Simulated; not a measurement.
# Co2VGa, PBE: a self-consistent calculation at fixed positions

Program: an electronic-structure code (development build), plane waves with its own PAW datasets. The cell is strained, with displaced atoms. It was generated, and needn't be a real material.

## Input

Lengths are in Å, energies in eV and positions fractional. Keys for the starting density, mixing and convergence are left out.

```yaml
crystal:
  lattice:
    - [-0.004548, 2.865057, 2.85233]
    - [2.86151, 0.011434, 2.836348]
    - [2.85612, 2.843685, 0.016824]
  atoms:
    - { symbol: Co, position: [0.27042, 0.256549, 0.231257] }
    - { symbol: Co, position: [0.753644, 0.794584, 0.739433] }
    - { symbol: V, position: [0.49173, 0.475995, 0.518301] }
    - { symbol: Ga, position: [0.995848, 0.009539, 1.6e-05] }
kpoints:
  mp_grid: { grid: [5, 6, 6], shift: [0.5, 0.0, 0.0] }
magnetization:
  spin_polarized: false
scf:
  occupations: { method: fermi_dirac, width: 0.0877 }
  lower_state_search: "off"
hamiltonian:
  pseudopotentials: { kind: paw }
  xc: pbe
basis:
  ecutwfc: 420
```

## Result

- Free energy: -16948.5968 eV per cell, -4237.1492 eV per atom (its zero depends on the PAW datasets)
- Energy extrapolated to zero smearing: -16948.5226 eV per cell
- Valence electrons: 60
- k-points at the start of the run: 92
- Spin: not polarised

Electrons near each atom are the smooth valence density's integral over a sphere (radii in Å: Co 1.39, V 1.40, Ga 1.40). The spheres may overlap, only waves up to 11 Å⁻¹ are summed, and the values aren't ionic charges.

| Atom | Electrons |
|---|---|
| Co 1 | 17.10 |
| Co 2 | 17.13 |
| V 3 | 12.58 |
| Ga 4 | 12.66 |

Long-wave Fourier components of the smooth valence density, as the integral over the cell of the density times exp(-iG·r), in electrons:

| h k l | d, Å | Re | Im |
|---|---|---|---|
| 1 0 0 | 3.305 | -0.73 | -0.11 |
| 1 1 1 | 3.298 | -1.74 | -0.76 |
| 0 1 0 | 3.280 | 3.89 | -2.43 |
| 0 0 1 | 3.272 | 1.41 | 1.09 |
| 0 1 1 | 2.861 | -7.45 | 1.44 |
| 1 0 1 | 2.849 | -7.75 | -0.69 |
| 1 1 0 | 2.836 | -7.16 | 7.11 |
| 1 -1 0 | 2.022 | 31.5 | 1.65 |
| 2 1 1 | 2.021 | 31.4 | -3.46 |
| 1 1 2 | 2.015 | 31.7 | -1.38 |
| 1 2 1 | 2.014 | 30.3 | -4.95 |
| 1 0 -1 | 2.014 | 31.4 | -2.07 |
| 0 1 -1 | 1.998 | 30.7 | -3.69 |
| 1 -1 -1 | 1.726 | 4.72 | 0.44 |

This state isn't known to be the ground state. Spin polarisation was switched off, and a magnetic state may lie much lower.
